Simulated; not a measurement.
# Rb2Tb2S4, PBE +U: a self-consistent calculation at fixed positions

Program: an electronic-structure code (development build), plane waves with its own PAW datasets. The cell is a known structure type with other elements put in, at an estimated volume. It was generated, and needn't be a real material.

## Input

Lengths are in Å, energies in eV and positions fractional. Keys for the starting density, mixing and convergence are left out.

```yaml
crystal:
  lattice:
    - [0.0, 6.83377, 0.0]
    - [3.94548, 0.0, 0.0]
    - [0.0, -2.27792, 7.779907]
  symmetry: { detect: false, time_reversal: true }
  atoms:
    - { symbol: Rb, position: [0.0, 0.0, 0.0] }
    - { symbol: Rb, position: [0.5, 0.5, 0.0] }
    - { symbol: Tb, position: [0.0, 0.5, 0.5], spin: 6.0 }
    - { symbol: Tb, position: [0.5, 0.0, 0.5], spin: 6.0 }
    - { symbol: S, position: [0.22811, 0.0, 0.68433] }
    - { symbol: S, position: [0.72811, 0.5, 0.68433] }
    - { symbol: S, position: [0.27189, 0.5, 0.31567] }
    - { symbol: S, position: [0.77189, 0.0, 0.31567] }
kpoints:
  mp_grid: { grid: [3, 5, 3], shift: [0.5, 0.5, 0.5] }
magnetization:
  spin_polarized: true
scf:
  occupations: { method: fermi_dirac, width: 0.1327 }
  lower_state_search: standard
hamiltonian:
  pseudopotentials: { kind: paw }
  xc: pbe
  hubbard:
    projectors: all-electron-ortho-atomic
    sites:
      - { species: Tb, l: f, u_eff: 3.67 }
      - { species: S, l: p, u_eff: 0.0 }
    v: [{ species: [Tb, S], l: [f, p], v: 0.54, r_cut: 3.23 }]
basis:
  ecutwfc: 420
```

## Result

- Free energy: -30044.3797 eV per cell, -3755.5475 eV per atom (its zero depends on the PAW datasets)
- Energy extrapolated to zero smearing: -30044.3797 eV per cell
- Valence electrons: 80
- k-points at the start of the run: 23
- Spin: collinear
- Total spin moment of the cell: about 0.0 μB

Electrons near each atom are the smooth valence density's integral over a sphere (radii in Å: Rb 1.40, Tb 1.40, S 1.32). The spheres may overlap, only waves up to 11 Å⁻¹ are summed, and the values aren't ionic charges. The spin moments are the program's own, from other spheres that don't overlap.

| Atom | Electrons | Spin moment, μB |
|---|---|---|
| Rb 1 | 7.48 | 0.00 |
| Rb 2 | 7.48 | 0.00 |
| Tb 3 | 16.78 | 5.92 |
| Tb 4 | 16.78 | -5.92 |
| S 5 | 5.45 | 0.00 |
| S 6 | 5.45 | 0.00 |
| S 7 | 5.45 | 0.00 |
| S 8 | 5.45 | 0.00 |

Long-wave Fourier components of the smooth valence density, as its integral over the cell times exp(-iG·r), in electrons:

| h k l | d, Å | Re | Im |
|---|---|---|---|
| 0 0 1 | 7.780 | -27.7 | 0.00 |
| 0 0 2 | 3.890 | 27.5 | 0.00 |
| 1 1 0 | 3.381 | -13.5 | 0.00 |
| 1 -1 0 | 3.381 | -13.5 | 0.00 |
| 2 0 -1 | 3.381 | -13.5 | 0.00 |
| 1 1 -1 | 3.279 | 21.8 | 0.00 |
| 1 -1 -1 | 3.279 | 21.8 | 0.00 |
| 2 0 0 | 3.279 | 21.8 | 0.00 |
| 1 1 1 | 2.949 | 39.9 | 0.00 |
| 1 -1 1 | 2.949 | 39.9 | 0.00 |
| 2 0 -2 | 2.949 | 39.9 | 0.00 |
| 2 0 1 | 2.757 | -8.28 | 0.00 |
| 1 1 -2 | 2.757 | -8.28 | 0.00 |
| 1 -1 -2 | 2.757 | -8.28 | 0.00 |

This state isn't known to be the ground state. An open f shell has many self-consistent states, and a run often ends in a higher one.
